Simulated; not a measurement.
# O5NbLaBa2, a composed functional: a self-consistent calculation at fixed positions

Program: an electronic-structure code (development build), plane waves with its own PAW datasets. The cell is a crystal's, with a point defect. It was generated, and needn't be a real material.

## Input

Lengths are in Å, energies in eV and positions fractional. Keys for the starting density, mixing and convergence are left out.

```yaml
crystal:
  lattice:
    - [2.972144, 2.973569, 4.204717]
    - [2.972112, -2.973119, 4.204421]
    - [3.025409, 2.973152, -4.206031]
  atoms:
    - { symbol: O, position: [0.266523, 0.595247, 0.313298] }
    - { symbol: O, position: [0.725783, 0.422638, 0.692955] }
    - { symbol: Nb, position: [0.504395, 0.511502, 0.003946] }
    - { symbol: La, position: [0.987265, 0.494295, 0.494882] }
    - { symbol: Ba, position: [0.742591, 0.002456, 0.245744] }
    - { symbol: Ba, position: [0.249923, 0.982625, 0.73708] }
    - { symbol: O, position: [0.256551, 0.974034, 0.211252] }
    - { symbol: O, position: [0.223664, 0.542498, 0.798894] }
    - { symbol: O, position: [0.72696, 0.048073, 0.815019] }
kpoints:
  mp_grid: { grid: [4, 4, 4], shift: [0.5, 0.5, 0.0] }
magnetization:
  spin_polarized: false
scf:
  occupations: { method: fermi_dirac }
  lower_state_search: "off"
hamiltonian:
  pseudopotentials: { kind: paw }
  xc: { exchange: { b88: 0.38, rpw86: 0.62 }, correlation: pbe }
total_charge: -2
basis:
  ecutwfc: 420
```

## Result

- Free energy: -25705.2150 eV per cell, -2856.1350 eV per atom (its zero depends on the PAW datasets)
- Energy extrapolated to zero smearing: -25705.1279 eV per cell
- Valence electrons: 76
- k-points at the start of the run: 32
- Spin: not polarised

Electrons near each atom are the smooth valence density's integral over a sphere (radii in Å: O 0.95, Nb 1.40, La 1.40, Ba 1.40). The spheres may overlap, only waves up to 11 Å⁻¹ are summed, and the values aren't ionic charges.

| Atom | Electrons |
|---|---|
| O 1 | 5.78 |
| O 2 | 5.82 |
| Nb 3 | 12.21 |
| La 4 | 8.69 |
| Ba 5 | 7.56 |
| Ba 6 | 7.58 |
| O 7 | 5.81 |
| O 8 | 5.75 |
| O 9 | 5.77 |

Long-wave Fourier components of the smooth valence density, as its integral over the cell times exp(-iG·r), in electrons:

| h k l | d, Å | Re | Im |
|---|---|---|---|
| 0 0 1 | 4.898 | 3.33 | 4.32 |
| 1 1 0 | 4.868 | 11.9 | 3.23 |
| 1 0 0 | 4.856 | -4.34 | -4.43 |
| 0 1 -1 | 4.855 | -3.15 | 5.82 |
| 1 0 1 | 4.223 | -18.3 | 0.25 |
| 0 1 0 | 4.223 | -8.44 | 2.21 |
| 1 1 -1 | 4.205 | 9.91 | 1.50 |
| 1 1 1 | 2.999 | 9.64 | 2.97 |
| 1 0 -1 | 2.987 | -4.77 | -0.52 |
| 0 1 -2 | 2.987 | -12.7 | 1.20 |
| 1 -1 1 | 2.973 | 12.9 | 0.15 |
| 2 1 0 | 2.973 | -15.3 | -0.64 |
| 1 2 -1 | 2.973 | -6.78 | 0.02 |
| 0 1 1 | 2.556 | 5.48 | -3.80 |

This state isn't known to be the ground state.
